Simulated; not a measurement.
# Cr2S4Li2, r2SCAN +U: a self-consistent calculation at fixed positions

Program: an electronic-structure code (development build), plane waves with its own PAW datasets. The cell is strained, with displaced atoms. It was generated, and needn't be a real material.

## Input

Lengths are in Å, energies in eV and positions fractional. Keys for the starting density, mixing and convergence are left out.

```yaml
crystal:
  lattice:
    - [5.026013, 2.910605, -0.086403]
    - [-1.725925, 2.998225, 0.044511]
    - [-0.114019, 0.023699, 6.046964]
  atoms:
    - { symbol: Cr, position: [0.000246, 0.997842, 0.008047] }
    - { symbol: Cr, position: [0.478034, 0.491391, 0.00012] }
    - { symbol: S, position: [0.158042, 0.503859, 0.217877] }
    - { symbol: S, position: [0.677163, 0.000787, 0.231423] }
    - { symbol: S, position: [0.336768, 0.024081, 0.783111] }
    - { symbol: S, position: [0.823119, 0.509179, 0.769821] }
    - { symbol: Li, position: [0.000912, 0.005024, 0.512133] }
    - { symbol: Li, position: [0.485598, 0.512214, 0.474353] }
kpoints:
  mp_grid: { grid: [3, 5, 3], shift: [0.5, 0.5, 0.5] }
magnetization:
  spin_polarized: false
scf:
  occupations: { method: fermi_dirac }
  lower_state_search: "off"
hamiltonian:
  pseudopotentials: { kind: paw }
  xc: r2scan
  hubbard:
    projectors: all-electron-ortho-atomic
    sites: [{ species: Cr, l: d, u_eff: 1.27 }]
basis:
  ecutwfc: 500
```

## Result

- Free energy: -10802.4068 eV per cell, -1350.3009 eV per atom (its zero depends on the PAW datasets)
- Energy extrapolated to zero smearing: -10802.2955 eV per cell
- Valence electrons: 58
- k-points at the start of the run: 23
- Spin: not polarised

Electrons near each atom are the smooth valence density's integral over a sphere (radii in Å: Cr 1.40, S 1.32, Li 1.40). The spheres may overlap, only waves up to 11 Å⁻¹ are summed, and the values aren't ionic charges.

| Atom | Electrons |
|---|---|
| Cr 1 | 13.57 |
| Cr 2 | 13.56 |
| S 3 | 5.57 |
| S 4 | 5.46 |
| S 5 | 5.52 |
| S 6 | 5.42 |
| Li 7 | 2.80 |
| Li 8 | 2.81 |

Eigenvalues of the Hubbard occupation matrices (for one spin):

- Cr 1 3d: 0.30 0.39 0.49 0.50 0.81
- Cr 2 3d: 0.30 0.39 0.47 0.53 0.81

Long-wave Fourier components of the smooth valence density, as the integral over the cell of the density times exp(-iG·r), in electrons:

| h k l | d, Å | Re | Im |
|---|---|---|---|
| 0 0 1 | 6.043 | 23.1 | -0.85 |
| 1 0 0 | 5.806 | 0.27 | -1.42 |
| 1 0 -1 | 4.250 | 0.05 | -1.24 |
| 1 0 1 | 4.127 | 0.12 | -2.51 |
| 0 1 0 | 3.459 | -0.01 | -0.57 |
| 0 1 1 | 3.036 | 0.30 | -0.66 |
| 0 0 2 | 3.022 | 12.1 | -0.58 |
| 1 1 0 | 2.975 | 16.6 | 2.18 |
| 0 1 -1 | 2.969 | -0.34 | -0.37 |
| 1 -1 0 | 2.967 | 17.5 | 0.68 |
| 2 0 0 | 2.903 | 16.3 | 2.73 |
| 1 0 -2 | 2.713 | 0.01 | 0.41 |
| 1 -1 -1 | 2.704 | 5.60 | 0.26 |
| 1 1 1 | 2.677 | 19.9 | 0.88 |

This state isn't known to be the ground state. Spin polarisation was switched off, and a magnetic state may lie much lower.
